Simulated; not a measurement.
# Ba4O12Mn2W2H, r2SCAN: a self-consistent calculation at fixed positions

Program: an electronic-structure code (development build), plane waves with its own PAW datasets. The cell is a crystal's, with a point defect. It was generated, and needn't be a real material. It carries a charge of -1 e.

## Input

Lengths are in Å, energies in eV and positions fractional. Keys for the starting density, mixing and convergence are left out.

```yaml
crystal:
  lattice:
    - [-4.102578, -0.006824, 4.039973]
    - [4.091512, 0.018038, 4.028906]
    - [0.024862, 8.165458, 0.011214]
  atoms:
    - { symbol: Ba, position: [0.004366, 0.488131, 0.251439] }
    - { symbol: Ba, position: [0.487804, 0.000903, 0.754639] }
    - { symbol: Ba, position: [0.005968, 0.50098, 0.75111] }
    - { symbol: Ba, position: [0.504861, 0.997526, 0.250276] }
    - { symbol: O, position: [0.250913, 0.750743, 0.493197] }
    - { symbol: O, position: [0.748333, 0.247175, 0.998384] }
    - { symbol: O, position: [0.990533, 0.001901, 0.246281] }
    - { symbol: O, position: [0.496017, 0.4922, 0.748341] }
    - { symbol: O, position: [0.242703, 0.760286, 0.001408] }
    - { symbol: O, position: [0.753674, 0.246649, 0.498602] }
    - { symbol: O, position: [0.00947, 0.99394, 0.744286] }
    - { symbol: O, position: [0.505372, 0.487857, 0.249496] }
    - { symbol: O, position: [0.238656, 0.241898, 0.997406] }
    - { symbol: O, position: [0.749019, 0.745201, 0.496247] }
    - { symbol: O, position: [0.257879, 0.251787, 0.503304] }
    - { symbol: O, position: [0.76297, 0.75144, 0.002133] }
    - { symbol: Mn, position: [0.990493, 0.999063, 0.996293] }
    - { symbol: Mn, position: [0.498249, 0.494785, 0.497487] }
    - { symbol: W, position: [0.001458, 0.010981, 0.508214] }
    - { symbol: W, position: [0.509198, 0.500514, 0.005462] }
    - { symbol: H, position: [0.878697, 0.063833, 0.808336] }
kpoints:
  mp_grid: { grid: [3, 3, 3], shift: [0.5, 0.0, 0.5] }
magnetization:
  spin_polarized: false
scf:
  occupations: { method: fermi_dirac }
  lower_state_search: "off"
hamiltonian:
  pseudopotentials: { kind: paw }
  xc: r2scan
total_charge: -1
basis:
  ecutwfc: 500
```

## Result

- Free energy: -59302.3619 eV per cell, -2823.9220 eV per atom (its zero depends on the PAW datasets)
- Energy extrapolated to zero smearing: -59302.2585 eV per cell
- Valence electrons: 172
- k-points at the start of the run: 14
- Spin: not polarised

Electrons near each atom are the smooth valence density's integral over a sphere (radii in Å: Ba 1.40, O 0.95, Mn 1.40, W 1.40, H 0.66). The spheres may overlap, only waves up to 11 Å⁻¹ are summed, and the values aren't ionic charges.

| Atom | Electrons |
|---|---|
| Ba 1 | 7.42 |
| Ba 2 | 7.44 |
| Ba 3 | 7.43 |
| Ba 4 | 7.42 |
| O 5 | 5.70 |
| O 6 | 5.74 |
| O 7 | 5.70 |
| O 8 | 5.71 |
| O 9 | 5.70 |
| O 10 | 5.74 |
| O 11 | 5.99 |
| O 12 | 5.74 |
| O 13 | 5.72 |
| O 14 | 5.71 |
| O 15 | 5.75 |
| O 16 | 5.75 |
| Mn 17 | 15.34 |
| Mn 18 | 15.01 |
| W 19 | 12.86 |
| W 20 | 12.62 |
| H 21 | 1.05 |

Long-wave Fourier components of the smooth valence density, as the integral over the cell of the density times exp(-iG·r), in electrons:

| h k l | d, Å | Re | Im |
|---|---|---|---|
| 0 0 1 | 8.165 | 0.44 | 0.72 |
| 1 0 0 | 5.757 | 1.37 | 0.96 |
| 0 1 0 | 5.741 | 1.41 | -2.33 |
| 0 1 1 | 4.710 | 6.19 | 2.83 |
| 1 0 -1 | 4.710 | 4.59 | 0.00 |
| 1 0 1 | 4.700 | 7.26 | 3.37 |
| 0 1 -1 | 4.683 | 5.80 | -0.72 |
| 1 -1 0 | 4.097 | 42.5 | -0.13 |
| 0 0 2 | 4.083 | 41.9 | 0.17 |
| 1 1 0 | 4.034 | 42.8 | 0.62 |
| 1 -1 -1 | 3.671 | -0.85 | -1.30 |
| 1 -1 1 | 3.653 | 0.62 | 0.10 |
| 1 1 1 | 3.621 | 0.01 | 0.78 |
| 1 1 -1 | 3.613 | 0.08 | -0.16 |

This state isn't known to be the ground state. Spin polarisation was switched off, and a magnetic state may lie much lower.
